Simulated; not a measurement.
# Rh4Sn4Ho4, a composed functional: a self-consistent calculation at fixed positions

Program: an electronic-structure code (development build), plane waves with its own PAW datasets. The cell is a known structure type with other elements put in, at an estimated volume. It was generated, and needn't be a real material.

## Input

Lengths are in Å, energies in eV and positions fractional. Keys for the starting density, mixing and convergence are left out.

```yaml
crystal:
  lattice:
    - [7.168935, 0.0, 0.0]
    - [0.0, 4.627497, 0.0]
    - [0.0, 0.0, 7.956508]
  atoms:
    - { symbol: Rh, position: [0.302, 0.25, 0.4256] }
    - { symbol: Rh, position: [0.198, 0.75, 0.9256] }
    - { symbol: Rh, position: [0.802, 0.25, 0.0744] }
    - { symbol: Rh, position: [0.698, 0.75, 0.5744] }
    - { symbol: Sn, position: [0.708, 0.25, 0.436] }
    - { symbol: Sn, position: [0.792, 0.75, 0.936] }
    - { symbol: Sn, position: [0.208, 0.25, 0.064] }
    - { symbol: Sn, position: [0.292, 0.75, 0.564] }
    - { symbol: Ho, position: [0.987, 0.25, 0.697] }
    - { symbol: Ho, position: [0.513, 0.75, 0.197] }
    - { symbol: Ho, position: [0.487, 0.25, 0.803] }
    - { symbol: Ho, position: [0.013, 0.75, 0.303] }
kpoints:
  mp_grid: { grid: [3, 4, 3], shift: [0.5, 0.5, 0.5] }
magnetization:
  spin_polarized: false
scf:
  occupations: { method: fermi_dirac, width: 0.1238 }
  lower_state_search: "off"
hamiltonian:
  pseudopotentials: { kind: paw }
  xc: { exchange: { rpbe: 0.25, slater: 0.75 }, correlation: pbe }
basis:
  ecutwfc: 420
```

## Result

- Free energy: -92993.6085 eV per cell, -7749.4674 eV per atom (its zero depends on the PAW datasets)
- Energy extrapolated to zero smearing: -92991.7329 eV per cell
- Valence electrons: 208
- k-points at the start of the run: 8
- Spin: not polarised

Electrons near each atom are the smooth valence density's integral over a sphere (radii in Å: Rh 1.40, Sn 1.40, Ho 1.40). The spheres may overlap, only waves up to 11 Å⁻¹ are summed, and the values aren't ionic charges.

| Atom | Electrons |
|---|---|
| Rh 1 | 16.24 |
| Rh 2 | 16.24 |
| Rh 3 | 16.24 |
| Rh 4 | 16.24 |
| Sn 5 | 12.46 |
| Sn 6 | 12.46 |
| Sn 7 | 12.46 |
| Sn 8 | 12.46 |
| Ho 9 | 18.92 |
| Ho 10 | 18.92 |
| Ho 11 | 18.92 |
| Ho 12 | 18.92 |

Long-wave Fourier components of the smooth valence density, as the integral over the cell of the density times exp(-iG·r), in electrons:

| h k l | d, Å | Re | Im |
|---|---|---|---|
| 1 0 1 | 5.326 | 4.52 | 0.00 |
| 1 0 -1 | 5.326 | 4.52 | 0.00 |
| 0 1 1 | 4.000 | 21.2 | 0.00 |
| 0 1 -1 | 4.000 | -21.2 | 0.00 |
| 0 0 2 | 3.978 | 8.54 | 0.00 |
| 2 0 0 | 3.584 | -11.7 | 0.00 |
| 1 1 1 | 3.493 | 6.42 | 0.00 |
| 1 1 -1 | 3.493 | 6.42 | 0.00 |
| 1 -1 1 | 3.493 | -6.42 | 0.00 |
| 1 -1 -1 | 3.493 | -6.42 | 0.00 |
| 1 0 2 | 3.478 | 14.1 | 0.00 |
| 1 0 -2 | 3.478 | -14.1 | 0.00 |
| 2 0 1 | 3.268 | -3.23 | 0.00 |
| 2 0 -1 | 3.268 | 3.23 | 0.00 |

This state isn't known to be the ground state. Spin polarisation was switched off, and a magnetic state may lie much lower.
